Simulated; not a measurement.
# Fe2C2F6, LDA: a self-consistent calculation at fixed positions

Program: an electronic-structure code (development build), plane waves with its own PAW datasets. The cell is a known structure type with other elements put in, at an estimated volume. It was generated, and needn't be a real material.

## Input

Lengths are in Å, energies in eV and positions fractional. Keys for the starting density, mixing and convergence are left out.

```yaml
crystal:
  lattice:
    - [2.34003243, 4.05305133, 0.0]
    - [-2.34003243, 4.05305133, 0.0]
    - [-2.34003243, 1.35101308, 4.55110841]
  atoms:
    - { symbol: Fe, position: [0.0, 0.0, 0.0] }
    - { symbol: Fe, position: [0.5, 0.0, 0.5] }
    - { symbol: C, position: [0.25, 0.5, 0.75] }
    - { symbol: C, position: [0.75, 0.5, 0.25] }
    - { symbol: F, position: [0.5385, 0.2115, 0.75] }
    - { symbol: F, position: [0.25, 0.7885, 0.75] }
    - { symbol: F, position: [0.9615, 0.5, 0.75] }
    - { symbol: F, position: [0.4615, 0.7885, 0.25] }
    - { symbol: F, position: [0.75, 0.2115, 0.25] }
    - { symbol: F, position: [0.0385, 0.5, 0.25] }
kpoints:
  mp_grid: { grid: [5, 5, 4], shift: [0.0, 0.0, 0.5] }
magnetization:
  spin_polarized: false
scf:
  occupations: { method: fermi_dirac, width: 0.0404 }
  lower_state_search: "off"
hamiltonian:
  pseudopotentials: { kind: paw }
  xc: lda
basis:
  ecutwfc: 420
```

## Result

- Free energy: -14063.7800 eV per cell, -1406.3780 eV per atom (its zero depends on the PAW datasets)
- Energy extrapolated to zero smearing: -14063.7506 eV per cell
- Valence electrons: 82
- k-points at the start of the run: 30
- Spin: not polarised

Electrons near each atom are the smooth valence density's integral over a sphere (radii in Å: Fe 1.40, C 1.06, F 0.96). The spheres may overlap, only waves up to 11 Å⁻¹ are summed, and the values aren't ionic charges.

| Atom | Electrons |
|---|---|
| Fe 1 | 16.10 |
| Fe 2 | 16.10 |
| C 3 | 5.44 |
| C 4 | 5.44 |
| F 5 | 6.89 |
| F 6 | 6.89 |
| F 7 | 6.89 |
| F 8 | 6.89 |
| F 9 | 6.89 |
| F 10 | 6.89 |

Long-wave Fourier components of the smooth valence density, as its integral over the cell times exp(-iG·r), in electrons:

| h k l | d, Å | Re | Im |
|---|---|---|---|
| 0 1 0 | 3.485 | 14.0 | 0.00 |
| 1 1 1 | 3.485 | 14.0 | 0.00 |
| 1 0 -1 | 3.485 | 14.0 | 0.00 |
| 1 0 1 | 2.611 | 29.6 | 0.00 |
| 1 1 -1 | 2.611 | 29.6 | 0.00 |
| 0 1 2 | 2.611 | 29.6 | 0.00 |
| 1 2 1 | 2.340 | 10.6 | 0.00 |
| 1 -1 -1 | 2.340 | 10.6 | 0.00 |
| 2 1 0 | 2.340 | 10.6 | 0.00 |
| 0 0 2 | 2.276 | -9.48 | 0.00 |
| 1 2 0 | 2.081 | 19.6 | 0.00 |
| 1 2 2 | 2.081 | -19.6 | 0.00 |
| 1 -1 0 | 2.081 | -19.6 | 0.00 |
| 1 -1 -2 | 2.081 | 19.6 | 0.00 |

This state isn't known to be the ground state.
